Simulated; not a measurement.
# Ag4In2Li2SnTiPt, a composed functional: a self-consistent calculation at fixed positions

Program: an electronic-structure code (development build), plane waves with its own PAW datasets. The cell is a stack of two films. It was generated, and needn't be a real material.

## Input

Lengths are in Å, energies in eV and positions fractional. Keys for the starting density, mixing and convergence are left out.

```yaml
crystal:
  lattice:
    - [4.548973, -0.040158, -0.089977]
    - [2.239709, 3.819822, -0.076683]
    - [-0.240972, -0.098015, 11.922848]
  atoms:
    - { symbol: Ag, position: [0.682364, 0.926609, 0.303804] }
    - { symbol: Ag, position: [0.006054, 0.250676, 0.628901] }
    - { symbol: Ag, position: [0.984603, 0.284565, 0.137567] }
    - { symbol: Ag, position: [0.322717, 0.594289, 0.461878] }
    - { symbol: In, position: [0.333228, 0.597917, 0.217306] }
    - { symbol: In, position: [0.665914, 0.934246, 0.538159] }
    - { symbol: Li, position: [0.674097, 0.936503, 0.043701] }
    - { symbol: Li, position: [0.015054, 0.278162, 0.382876] }
    - { symbol: Sn, position: [0.136749, 0.052779, 0.887635] }
    - { symbol: Ti, position: [0.470974, 0.399231, 0.76433] }
    - { symbol: Pt, position: [0.76767, 0.703532, 0.828608] }
kpoints:
  mp_grid: { grid: [5, 5, 2], shift: [0.5, 0.5, 0.5] }
magnetization:
  spin_polarized: false
scf:
  occupations: { method: fermi_dirac, width: 0.0319 }
  lower_state_search: "off"
hamiltonian:
  pseudopotentials: { kind: paw }
  xc:
    exchange: { pbe: { weight: 1.0, kappa: 1.163, mu: 0.2372 } }
    correlation: pbe
basis:
  ecutwfc: 420
```

## Result

- Free energy: -63202.1180 eV per cell, -5745.6471 eV per atom (its zero depends on the PAW datasets)
- Energy extrapolated to zero smearing: -63202.1072 eV per cell
- Valence electrons: 152
- k-points at the start of the run: 25
- Spin: not polarised

Electrons near each atom are the smooth valence density's integral over a sphere (radii in Å: Ag 1.40, In 1.40, Li 1.40, Sn 1.40, Ti 1.40, Pt 1.40). The spheres may overlap, only waves up to 11 Å⁻¹ are summed, and the values aren't ionic charges.

| Atom | Electrons |
|---|---|
| Ag 1 | 18.14 |
| Ag 2 | 18.14 |
| Ag 3 | 18.10 |
| Ag 4 | 18.14 |
| In 5 | 11.57 |
| In 6 | 11.59 |
| Li 7 | 2.68 |
| Li 8 | 2.86 |
| Sn 9 | 12.42 |
| Ti 10 | 10.85 |
| Pt 11 | 17.17 |

Long-wave Fourier components of the smooth valence density, as its integral over the cell times exp(-iG·r), in electrons:

| h k l | d, Å | Re | Im |
|---|---|---|---|
| 0 0 1 | 11.915 | -14.2 | 1.11 |
| 0 0 2 | 5.957 | -16.5 | 3.19 |
| 0 0 3 | 3.971 | -30.4 | 9.31 |
| 1 0 0 | 3.943 | 8.24 | 6.92 |
| 1 1 0 | 3.880 | -5.76 | -9.44 |
| 0 1 0 | 3.839 | -1.23 | -2.28 |
| 1 0 -1 | 3.773 | 16.7 | -3.13 |
| 1 1 -1 | 3.737 | -17.4 | -14.8 |
| 1 0 1 | 3.715 | 9.87 | 8.59 |
| 0 1 -1 | 3.672 | -4.21 | -3.83 |
| 1 1 1 | 3.644 | 8.50 | -21.4 |
| 0 1 1 | 3.636 | 9.29 | -8.49 |
| 1 0 -2 | 3.329 | 6.35 | 9.16 |
| 1 1 -2 | 3.317 | 26.6 | 2.54 |

This state isn't known to be the ground state.
